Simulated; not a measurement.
# Gd4In4Se4, r2SCAN: a self-consistent calculation at fixed positions

Program: an electronic-structure code (development build), plane waves with its own PAW datasets. The cell is a known structure type with other elements put in, at an estimated volume. It was generated, and needn't be a real material.

## Input

Lengths are in Å, energies in eV and positions fractional. Keys for the starting density, mixing and convergence are left out.

```yaml
crystal:
  lattice:
    - [7.496901, 0.0, 0.0]
    - [0.0, 4.016604, 0.0]
    - [0.0, 0.0, 9.835772]
  atoms:
    - { symbol: Gd, position: [0.22858, 0.25, 0.34132] }
    - { symbol: Gd, position: [0.27142, 0.75, 0.84132] }
    - { symbol: Gd, position: [0.72858, 0.25, 0.15868] }
    - { symbol: Gd, position: [0.77142, 0.75, 0.65868] }
    - { symbol: In, position: [0.09515, 0.25, 0.03922] }
    - { symbol: In, position: [0.40485, 0.75, 0.53922] }
    - { symbol: In, position: [0.59515, 0.25, 0.46078] }
    - { symbol: In, position: [0.90485, 0.75, 0.96078] }
    - { symbol: Se, position: [0.08657, 0.25, 0.64842] }
    - { symbol: Se, position: [0.41343, 0.75, 0.14842] }
    - { symbol: Se, position: [0.58657, 0.25, 0.85158] }
    - { symbol: Se, position: [0.91343, 0.75, 0.35158] }
kpoints:
  mp_grid: { grid: [3, 5, 2], shift: [0.0, 0.0, 0.0] }
magnetization:
  spin_polarized: false
scf:
  occupations: { method: fermi_dirac, width: 0.1084 }
  lower_state_search: standard
hamiltonian:
  pseudopotentials: { kind: paw }
  xc: r2scan
basis:
  ecutwfc: 500
```

## Result

- Free energy: -81723.1299 eV per cell, -6810.2608 eV per atom (its zero depends on the PAW datasets)
- Energy extrapolated to zero smearing: -81722.8000 eV per cell
- Valence electrons: 188
- k-points at the start of the run: 12
- Spin: not polarised

Electrons near each atom are the smooth valence density's integral over a sphere (radii in Å: Gd 1.40, In 1.40, Se 1.40). The spheres may overlap, only waves up to 11 Å⁻¹ are summed, and the values aren't ionic charges.

| Atom | Electrons |
|---|---|
| Gd 1 | 15.86 |
| Gd 2 | 15.86 |
| Gd 3 | 15.86 |
| Gd 4 | 15.86 |
| In 5 | 11.74 |
| In 6 | 11.74 |
| In 7 | 11.74 |
| In 8 | 11.74 |
| Se 9 | 15.04 |
| Se 10 | 15.04 |
| Se 11 | 15.04 |
| Se 12 | 15.04 |

Long-wave Fourier components of the smooth valence density, as its integral over the cell times exp(-iG·r), in electrons:

| h k l | d, Å | Re | Im |
|---|---|---|---|
| 1 0 1 | 5.962 | 1.73 | 0.00 |
| 1 0 -1 | 5.962 | 1.73 | 0.00 |
| 0 0 2 | 4.918 | -2.85 | 0.00 |
| 1 0 2 | 4.112 | 11.6 | 0.00 |
| 1 0 -2 | 4.112 | -11.6 | 0.00 |
| 2 0 0 | 3.748 | -11.3 | 0.00 |
| 0 1 1 | 3.719 | -10.3 | 0.00 |
| 0 1 -1 | 3.719 | 10.3 | 0.00 |
| 2 0 1 | 3.503 | 16.0 | 0.00 |
| 2 0 -1 | 3.503 | -16.0 | 0.00 |
| 1 1 1 | 3.331 | 21.1 | 0.00 |
| 1 1 -1 | 3.331 | 21.1 | 0.00 |
| 1 -1 1 | 3.331 | -21.1 | 0.00 |
| 1 -1 -1 | 3.331 | -21.1 | 0.00 |

This state isn't known to be the ground state.
